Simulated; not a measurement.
# Ce2, a composed functional: a self-consistent calculation at fixed positions

Program: an electronic-structure code (development build), plane waves with its own PAW datasets. The cell is a known structure type with other elements put in, then strained and with its atoms displaced. It was generated, and needn't be a real material.

## Input

Lengths are in Å, energies in eV and positions fractional. Keys for the starting density, mixing and convergence are left out.

```yaml
crystal:
  lattice:
    - [1.960854, 3.38397, -0.005936]
    - [-1.85162, 3.320903, -0.025088]
    - [0.030385, -0.028416, 5.864276]
  atoms:
    - { symbol: Ce, position: [0.325734, 0.315642, 0.250625] }
    - { symbol: Ce, position: [0.677235, 0.665264, 0.743965] }
kpoints:
  mp_grid: { grid: [3, 3, 2], shift: [0, 0, 0] }
magnetization:
  spin_polarized: false
scf:
  occupations: { method: fermi_dirac }
hamiltonian:
  pseudopotentials: { kind: paw }
  xc:
    exchange: pbe
    correlation: pbe
    exx: { coeff: 0.163, omega: 0.331 }
basis:
  ecutwfc: 420
```

## Result

The hybrid ran on the mesh above. Its free energy and density were then corrected to a 5×6×3 mesh, by adding the change that a PBE run showed between the two meshes.

- Free energy: -13153.9777 eV per cell, -6576.9889 eV per atom (its zero depends on the PAW datasets)
- Valence electrons: 24
- k-points at the start of the run: 10
- Spin: not polarised

Electrons near each atom are the smooth valence density's integral over a sphere (radii in Å: Ce 1.40). The spheres may overlap, only waves up to 11 Å⁻¹ are summed, and the values aren't ionic charges.

| Atom | Electrons |
|---|---|
| Ce 1 | 9.24 |
| Ce 2 | 9.24 |

Long-wave Fourier components of the smooth valence density, as its integral over the cell times exp(-iG·r), in electrons:

| h k l | d, Å | Re | Im |
|---|---|---|---|
| 0 0 1 | 5.864 | -0.39 | -0.01 |
| 1 0 0 | 3.361 | -4.79 | 0.04 |
| 1 1 0 | 3.351 | -6.26 | -0.32 |
| 0 1 0 | 3.267 | -4.64 | -0.28 |
| 0 0 2 | 2.932 | -8.46 | -0.29 |
| 1 1 -1 | 2.922 | -6.69 | -0.23 |
| 1 0 1 | 2.921 | -7.45 | -0.06 |
| 1 0 -1 | 2.910 | 7.59 | -0.20 |
| 1 1 1 | 2.897 | 6.83 | 0.46 |
| 0 1 -1 | 2.871 | 7.38 | 0.32 |
| 0 1 1 | 2.837 | -7.02 | -0.54 |
| 1 1 -2 | 2.217 | 2.84 | 0.05 |
| 1 0 2 | 2.214 | 2.22 | 0.05 |
| 1 0 -2 | 2.205 | 1.89 | -0.08 |

A later search on this cell and these settings reached a lower state, so the state above isn't the ground state.
